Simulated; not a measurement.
# EuSi2Sn2, a composed functional: a self-consistent calculation at fixed positions

Program: an electronic-structure code (development build), plane waves with its own PAW datasets. The cell is a known structure type with other elements put in, at an estimated volume. It was generated, and needn't be a real material.

## Input

Lengths are in Å, energies in eV and positions fractional. Keys for the starting density, mixing and convergence are left out.

```yaml
crystal:
  lattice:
    - [2.224842, 3.853537, 0.0]
    - [-2.224842, 3.853537, 0.0]
    - [0.0, 0.0, 7.725485]
  atoms:
    - { symbol: Eu, position: [0.0, 0.0, 0.0] }
    - { symbol: Si, position: [0.33333, 0.33334, 0.2617] }
    - { symbol: Si, position: [0.66667, 0.66666, 0.7383] }
    - { symbol: Sn, position: [0.33333, 0.33334, 0.6298] }
    - { symbol: Sn, position: [0.66667, 0.66666, 0.3702] }
kpoints:
  mp_grid: { grid: [5, 5, 3], shift: [0.0, 0.0, 0.0] }
magnetization:
  spin_polarized: false
scf:
  occupations: { method: gaussian, width: 0.0126 }
  lower_state_search: "off"
hamiltonian:
  pseudopotentials: { kind: paw }
  xc: { exchange: pbe, correlation: lda }
basis:
  ecutwfc: 420
```

## Result

- Free energy: -22294.6477 eV per cell, -4458.9295 eV per atom (its zero depends on the PAW datasets)
- Energy extrapolated to zero smearing: -22294.6452 eV per cell
- Valence electrons: 53
- k-points at the start of the run: 12
- Spin: not polarised

Electrons near each atom are the smooth valence density's integral over a sphere (radii in Å: Eu 1.40, Si 1.40, Sn 1.40). The spheres may overlap, only waves up to 11 Å⁻¹ are summed, and the values aren't ionic charges.

| Atom | Electrons |
|---|---|
| Eu 1 | 14.74 |
| Si 2 | 3.30 |
| Si 3 | 3.30 |
| Sn 4 | 12.35 |
| Sn 5 | 12.35 |

Long-wave Fourier components of the smooth valence density, as its integral over the cell times exp(-iG·r), in electrons:

| h k l | d, Å | Re | Im |
|---|---|---|---|
| 0 0 1 | 7.726 | -2.61 | 0.00 |
| 0 0 2 | 3.863 | 6.68 | 0.00 |
| 0 1 0 | 3.853 | -0.13 | 0.00 |
| 1 0 0 | 3.853 | -0.13 | 0.00 |
| 1 1 0 | 3.853 | -0.13 | 0.00 |
| 1 1 1 | 3.448 | 8.40 | 0.00 |
| 1 1 -1 | 3.448 | 25.9 | 0.00 |
| 0 1 1 | 3.448 | 25.9 | 0.00 |
| 0 1 -1 | 3.448 | 8.40 | 0.00 |
| 1 0 1 | 3.448 | 25.9 | 0.00 |
| 1 0 -1 | 3.448 | 8.40 | 0.00 |
| 0 1 2 | 2.728 | -2.69 | 0.00 |
| 0 1 -2 | 2.728 | 22.9 | 0.00 |
| 1 0 2 | 2.728 | -2.69 | 0.00 |

A later search on this cell and these settings reached a state 12 meV per atom lower, so the state above isn't the ground state.
